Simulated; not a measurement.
# AgGaTe2, r2SCAN0: a self-consistent calculation at fixed positions

Program: an electronic-structure code (development build), plane waves with its own PAW datasets. The cell is a known structure type with other elements put in, then strained and with its atoms displaced. It was generated, and needn't be a real material.

## Input

Lengths are in Å, energies in eV and positions fractional. Keys for the starting density, mixing and convergence are left out.

```yaml
crystal:
  lattice:
    - [-0.06945, 3.965302, 0.088527]
    - [3.823485, -0.06945, -0.080508]
    - [2.03331, 1.776066, -7.508642]
  atoms:
    - { symbol: Ag, position: [0.717599, 0.196575, 0.526741] }
    - { symbol: Ga, position: [0.948612, 0.982041, 0.007458] }
    - { symbol: Te, position: [0.361904, 0.366577, 0.275285] }
    - { symbol: Te, position: [0.606863, 0.620543, 0.7357] }
kpoints:
  mp_grid: { grid: [3, 3, 2], shift: [0, 0, 0] }
magnetization:
  spin_polarized: false
scf:
  occupations: { method: fermi_dirac, width: 0.0246 }
hamiltonian:
  pseudopotentials: { kind: paw }
  xc: r2scan0
basis:
  ecutwfc: 500
```

## Result

The hybrid ran on the mesh above. Its free energy and density were then corrected to a 5×5×3 mesh, by adding the change that an r2SCAN run showed between the two meshes.

- Free energy: -25380.4916 eV per cell, -6345.1229 eV per atom (its zero depends on the PAW datasets)
- Valence electrons: 64
- k-points at the start of the run: 10
- Spin: not polarised

Electrons near each atom are the smooth valence density's integral over a sphere (radii in Å: Ag 1.40, Ga 1.40, Te 1.40). The spheres may overlap, only waves up to 11 Å⁻¹ are summed, and the values aren't ionic charges.

| Atom | Electrons |
|---|---|
| Ag 1 | 18.39 |
| Ga 2 | 11.49 |
| Te 3 | 14.03 |
| Te 4 | 14.20 |

Long-wave Fourier components of the smooth valence density, as the integral over the cell of the density times exp(-iG·r), in electrons:

| h k l | d, Å | Re | Im |
|---|---|---|---|
| 0 0 1 | 7.502 | -8.99 | 2.50 |
| 1 0 0 | 3.872 | -9.55 | 15.9 |
| 1 0 1 | 3.788 | -3.24 | -12.6 |
| 0 0 2 | 3.751 | 2.18 | -4.24 |
| 0 1 1 | 3.738 | -6.29 | 14.8 |
| 0 1 0 | 3.666 | -0.73 | -12.9 |
| 1 0 -1 | 3.174 | 28.6 | -6.87 |
| 0 1 2 | 3.097 | 25.5 | -13.2 |
| 1 0 2 | 3.040 | 26.9 | 15.2 |
| 0 1 -1 | 2.978 | 17.5 | 13.5 |
| 1 -1 0 | 2.797 | 14.2 | 4.39 |
| 1 1 1 | 2.703 | 13.8 | 0.73 |
| 1 -1 -1 | 2.675 | 18.1 | 2.40 |
| 1 -1 1 | 2.571 | 16.4 | -2.02 |

This state isn't known to be the ground state.
